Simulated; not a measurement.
# Li2Pt4, PBE: a self-consistent calculation at fixed positions

Program: an electronic-structure code (development build), plane waves with its own PAW datasets. The cell is strained, with displaced atoms. It was generated, and needn't be a real material.

## Input

Lengths are in Å, energies in eV and positions fractional. Keys for the starting density, mixing and convergence are left out.

```yaml
crystal:
  lattice:
    - [-0.126019, 3.906857, 3.79618]
    - [3.881954, -0.194286, 3.864447]
    - [3.669674, 3.762843, 0.017995]
  atoms:
    - { symbol: Li, position: [0.018987, 0.001162, 0.971657] }
    - { symbol: Li, position: [0.232813, 0.259435, 0.248749] }
    - { symbol: Pt, position: [0.609894, 0.662151, 0.6164] }
    - { symbol: Pt, position: [0.125988, 0.631272, 0.619801] }
    - { symbol: Pt, position: [0.627348, 0.6358, 0.101405] }
    - { symbol: Pt, position: [0.602404, 0.138569, 0.639714] }
kpoints:
  mp_grid: { grid: [4, 4, 4], shift: [0.0, 0.5, 0.0] }
magnetization:
  spin_polarized: false
scf:
  occupations: { method: fermi_dirac }
  lower_state_search: "off"
hamiltonian:
  pseudopotentials: { kind: paw }
  xc: pbe
basis:
  ecutwfc: 420
```

## Result

- Free energy: -50503.1903 eV per cell, -8417.1984 eV per atom (its zero depends on the PAW datasets)
- Energy extrapolated to zero smearing: -50503.1337 eV per cell
- Valence electrons: 78
- k-points at the start of the run: 32
- Spin: not polarised

Electrons near each atom are the smooth valence density's integral over a sphere (radii in Å: Li 1.40, Pt 1.40). The spheres may overlap, only waves up to 11 Å⁻¹ are summed, and the values aren't ionic charges.

| Atom | Electrons |
|---|---|
| Li 1 | 2.42 |
| Li 2 | 2.40 |
| Pt 3 | 16.96 |
| Pt 4 | 16.88 |
| Pt 5 | 16.97 |
| Pt 6 | 16.84 |

Long-wave Fourier components of the smooth valence density, as its integral over the cell times exp(-iG·r), in electrons:

| h k l | d, Å | Re | Im |
|---|---|---|---|
| 0 1 0 | 4.640 | -15.4 | 20.4 |
| 1 0 0 | 4.532 | -19.8 | 15.2 |
| 1 1 1 | 4.344 | -16.7 | -18.4 |
| 0 0 1 | 4.315 | -16.0 | 19.4 |
| 1 0 1 | 3.921 | 0.52 | -0.08 |
| 0 1 1 | 3.827 | -1.18 | 0.42 |
| 1 1 0 | 3.820 | -3.04 | -0.19 |
| 1 -1 0 | 2.866 | 3.00 | 1.28 |
| 0 1 -1 | 2.752 | 3.07 | -1.86 |
| 1 2 1 | 2.734 | 3.83 | 3.83 |
| 2 1 1 | 2.720 | 3.19 | 1.81 |
| 1 0 -1 | 2.675 | 3.03 | 4.25 |
| 1 1 2 | 2.627 | 3.32 | -2.23 |
| 1 -1 1 | 2.425 | 14.5 | -13.7 |

This state isn't known to be the ground state.
